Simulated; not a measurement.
# Ge2O6W2, RPBE: a self-consistent calculation at fixed positions

Program: an electronic-structure code (development build), plane waves with its own PAW datasets. The cell is a known structure type with other elements put in, at an estimated volume. It was generated, and needn't be a real material.

## Input

Lengths are in Å, energies in eV and positions fractional. Keys for the starting density, mixing and convergence are left out.

```yaml
crystal:
  lattice:
    - [2.537978, 4.395902, 0.0]
    - [-2.537978, 4.395902, 0.0]
    - [0.0, -2.930601, 5.298319]
  atoms:
    - { symbol: Ge, position: [0.25, 0.25, 0.75] }
    - { symbol: Ge, position: [0.75, 0.75, 0.25] }
    - { symbol: O, position: [0.95, 0.25, 0.75] }
    - { symbol: O, position: [0.55, 0.95, 0.75] }
    - { symbol: O, position: [0.25, 0.55, 0.75] }
    - { symbol: O, position: [0.05, 0.75, 0.25] }
    - { symbol: O, position: [0.45, 0.05, 0.25] }
    - { symbol: O, position: [0.75, 0.45, 0.25] }
    - { symbol: W, position: [0.0, 0.0, 0.0] }
    - { symbol: W, position: [0.5, 0.5, 0.5] }
kpoints:
  mp_grid: { grid: [4, 4, 4], shift: [0.0, 0.0, 0.0] }
magnetization:
  spin_polarized: false
scf:
  occupations: { method: tetrahedron }
  lower_state_search: "off"
hamiltonian:
  pseudopotentials: { kind: paw }
  xc: rpbe
basis:
  ecutwfc: 420
```

## Result

- Free energy: -32793.8830 eV per cell, -3279.3883 eV per atom (its zero depends on the PAW datasets)
- Valence electrons: 92
- k-points at the start of the run: 13
- Spin: not polarised

Electrons near each atom are the smooth valence density's integral over a sphere (radii in Å: Ge 1.40, O 0.95, W 1.40). The spheres may overlap, only waves up to 11 Å⁻¹ are summed, and the values aren't ionic charges.

| Atom | Electrons |
|---|---|
| Ge 1 | 17.24 |
| Ge 2 | 17.24 |
| O 3 | 5.99 |
| O 4 | 5.99 |
| O 5 | 5.99 |
| O 6 | 5.99 |
| O 7 | 5.99 |
| O 8 | 5.99 |
| W 9 | 12.42 |
| W 10 | 12.42 |

Long-wave Fourier components of the smooth valence density, as its integral over the cell times exp(-iG·r), in electrons:

| h k l | d, Å | Re | Im |
|---|---|---|---|
| 0 1 -1 | 3.847 | -6.75 | 0.00 |
| 1 0 -1 | 3.847 | -6.75 | 0.00 |
| 1 1 0 | 3.847 | -6.75 | 0.00 |
| 0 1 1 | 2.948 | 36.8 | 0.00 |
| 1 0 1 | 2.948 | 36.8 | 0.00 |
| 1 1 -2 | 2.948 | 36.8 | 0.00 |
| 0 0 2 | 2.649 | -29.6 | 0.00 |
| 1 2 -1 | 2.538 | 17.7 | 0.00 |
| 1 -1 0 | 2.538 | 17.7 | 0.00 |
| 2 1 -1 | 2.538 | 17.7 | 0.00 |
| 1 2 -2 | 2.289 | 17.8 | 0.00 |
| 2 1 -2 | 2.289 | -17.8 | 0.00 |
| 1 2 0 | 2.289 | -17.8 | 0.00 |
| 1 -1 1 | 2.289 | -17.8 | 0.00 |

This state isn't known to be the ground state.
